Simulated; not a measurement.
# Cu2P8Hf4, r2SCAN: a self-consistent calculation at fixed positions

Program: an electronic-structure code (development build), plane waves with its own PAW datasets. The cell is a crystal's, with a point defect. It was generated, and needn't be a real material.

## Input

Lengths are in Å, energies in eV and positions fractional. Keys for the starting density, mixing and convergence are left out.

```yaml
crystal:
  lattice:
    - [3.873206, -0.081148, 0.072627]
    - [2.292247, -16.866889, 0.477252]
    - [-0.072453, 0.100369, -3.723864]
  atoms:
    - { symbol: Cu, position: [0.746386, 0.501526, 0.742967] }
    - { symbol: Cu, position: [0.244257, 0.499142, 0.24607] }
    - { symbol: P, position: [0.489061, 0.049107, 0.762248] }
    - { symbol: P, position: [0.543636, 0.952295, 0.271038] }
    - { symbol: P, position: [0.208342, 0.594352, 0.733732] }
    - { symbol: Hf, position: [0.786647, 0.405105, 0.24214] }
    - { symbol: P, position: [0.88845, 0.225423, 0.755027] }
    - { symbol: P, position: [0.111113, 0.771573, 0.230281] }
    - { symbol: P, position: [0.612719, 0.769685, 0.750217] }
    - { symbol: P, position: [0.377719, 0.226158, 0.253883] }
    - { symbol: Hf, position: [0.328357, 0.355008, 0.742267] }
    - { symbol: P, position: [0.681672, 0.65098, 0.249003] }
    - { symbol: Hf, position: [0.039885, 0.902155, 0.751875] }
    - { symbol: Hf, position: [0.940611, 0.100783, 0.259666] }
kpoints:
  mp_grid: { grid: [5, 1, 5], shift: [0.0, 0.0, 0.5] }
magnetization:
  spin_polarized: false
scf:
  occupations: { method: gaussian, width: 0.0238 }
  lower_state_search: "off"
hamiltonian:
  pseudopotentials: { kind: paw }
  xc: r2scan
basis:
  ecutwfc: 500
```

## Result

- Free energy: -82266.7217 eV per cell, -5876.1944 eV per atom (its zero depends on the PAW datasets)
- Energy extrapolated to zero smearing: -82266.7205 eV per cell
- Valence electrons: 182
- k-points at the start of the run: 13
- Spin: not polarised

Electrons near each atom are the smooth valence density's integral over a sphere (radii in Å: Cu 1.40, P 1.39, Hf 1.40). The spheres may overlap, only waves up to 11 Å⁻¹ are summed, and the values aren't ionic charges.

| Atom | Electrons |
|---|---|
| Cu 1 | 18.92 |
| Cu 2 | 18.94 |
| P 3 | 4.66 |
| P 4 | 4.66 |
| P 5 | 4.40 |
| Hf 6 | 24.43 |
| P 7 | 4.46 |
| P 8 | 4.33 |
| P 9 | 4.31 |
| P 10 | 4.44 |
| Hf 11 | 24.22 |
| P 12 | 4.07 |
| Hf 13 | 23.79 |
| Hf 14 | 23.84 |

Long-wave Fourier components of the smooth valence density, as its integral over the cell times exp(-iG·r), in electrons:

| h k l | d, Å | Re | Im |
|---|---|---|---|
| 0 1 0 | 16.798 | -27.9 | -28.3 |
| 0 2 0 | 8.399 | 45.6 | 37.4 |
| 0 3 0 | 5.599 | -19.8 | -26.3 |
| 0 4 0 | 4.199 | -26.1 | 5.52 |
| 1 1 0 | 3.861 | 30.5 | 2.39 |
| 1 0 0 | 3.826 | 27.4 | 4.38 |
| 0 0 1 | 3.718 | -1.35 | 0.13 |
| 1 2 0 | 3.703 | 22.4 | 6.88 |
| 0 1 -1 | 3.671 | 15.8 | -2.70 |
| 1 -1 0 | 3.612 | 23.9 | -6.58 |
| 0 1 1 | 3.591 | -16.8 | 4.75 |
| 0 2 -1 | 3.467 | 32.9 | 10.8 |
| 1 3 0 | 3.413 | 0.96 | -9.67 |
| 0 5 0 | 3.360 | -38.3 | 15.9 |

This state isn't known to be the ground state.
